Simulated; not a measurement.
# Be2F2P2, PBE: a self-consistent calculation at fixed positions

Program: an electronic-structure code (development build), plane waves with its own PAW datasets. The cell is a known structure type with other elements put in, at an estimated volume. It was generated, and needn't be a real material.

## Input

Lengths are in Å, energies in eV and positions fractional. Keys for the starting density, mixing and convergence are left out.

```yaml
crystal:
  lattice:
    - [3.610377, 0.0, 0.0]
    - [0.0, 3.610377, 0.0]
    - [0.0, 0.0, 6.020955]
  atoms:
    - { symbol: Be, position: [0.0, 0.0, 0.0] }
    - { symbol: Be, position: [0.5, 0.5, 0.0] }
    - { symbol: F, position: [0.5, 0.0, 0.659] }
    - { symbol: F, position: [0.0, 0.5, 0.341] }
    - { symbol: P, position: [0.5, 0.0, 0.219] }
    - { symbol: P, position: [0.0, 0.5, 0.781] }
kpoints:
  mp_grid: { grid: [5, 5, 3], shift: [0.5, 0.5, 0.5] }
magnetization:
  spin_polarized: false
scf:
  occupations: { method: fermi_dirac, width: 0.1059 }
  lower_state_search: "off"
hamiltonian:
  pseudopotentials: { kind: paw }
  xc: pbe
basis:
  ecutwfc: 420
```

## Result

- Free energy: -3308.8774 eV per cell, -551.4796 eV per atom (its zero depends on the PAW datasets)
- Energy extrapolated to zero smearing: -3308.8048 eV per cell
- Valence electrons: 28
- k-points at the start of the run: 12
- Spin: not polarised

Electrons near each atom are the smooth valence density's integral over a sphere (radii in Å: Be 1.31, F 0.96, P 1.39). The spheres may overlap, only waves up to 11 Å⁻¹ are summed, and the values aren't ionic charges.

| Atom | Electrons |
|---|---|
| Be 1 | 2.11 |
| Be 2 | 2.11 |
| F 3 | 6.55 |
| F 4 | 6.55 |
| P 5 | 4.23 |
| P 6 | 4.23 |

Long-wave Fourier components of the smooth valence density, as its integral over the cell times exp(-iG·r), in electrons:

| h k l | d, Å | Re | Im |
|---|---|---|---|
| 0 0 1 | 6.021 | -2.81 | 0.00 |
| 0 1 1 | 3.096 | 0.00 | 5.85 |
| 0 1 -1 | 3.096 | 0.00 | -5.85 |
| 1 0 1 | 3.096 | 0.00 | -5.85 |
| 1 0 -1 | 3.096 | 0.00 | 5.85 |
| 0 0 2 | 3.010 | -6.33 | 0.00 |
| 1 1 0 | 2.553 | -11.4 | 0.00 |
| 1 -1 0 | 2.553 | -11.4 | 0.00 |
| 1 1 1 | 2.350 | 4.97 | 0.00 |
| 1 1 -1 | 2.350 | 4.97 | 0.00 |
| 1 -1 1 | 2.350 | 4.97 | 0.00 |
| 1 -1 -1 | 2.350 | 4.97 | 0.00 |
| 0 1 2 | 2.312 | 0.00 | -9.11 |
| 0 1 -2 | 2.312 | 0.00 | 9.11 |

This state isn't known to be the ground state.
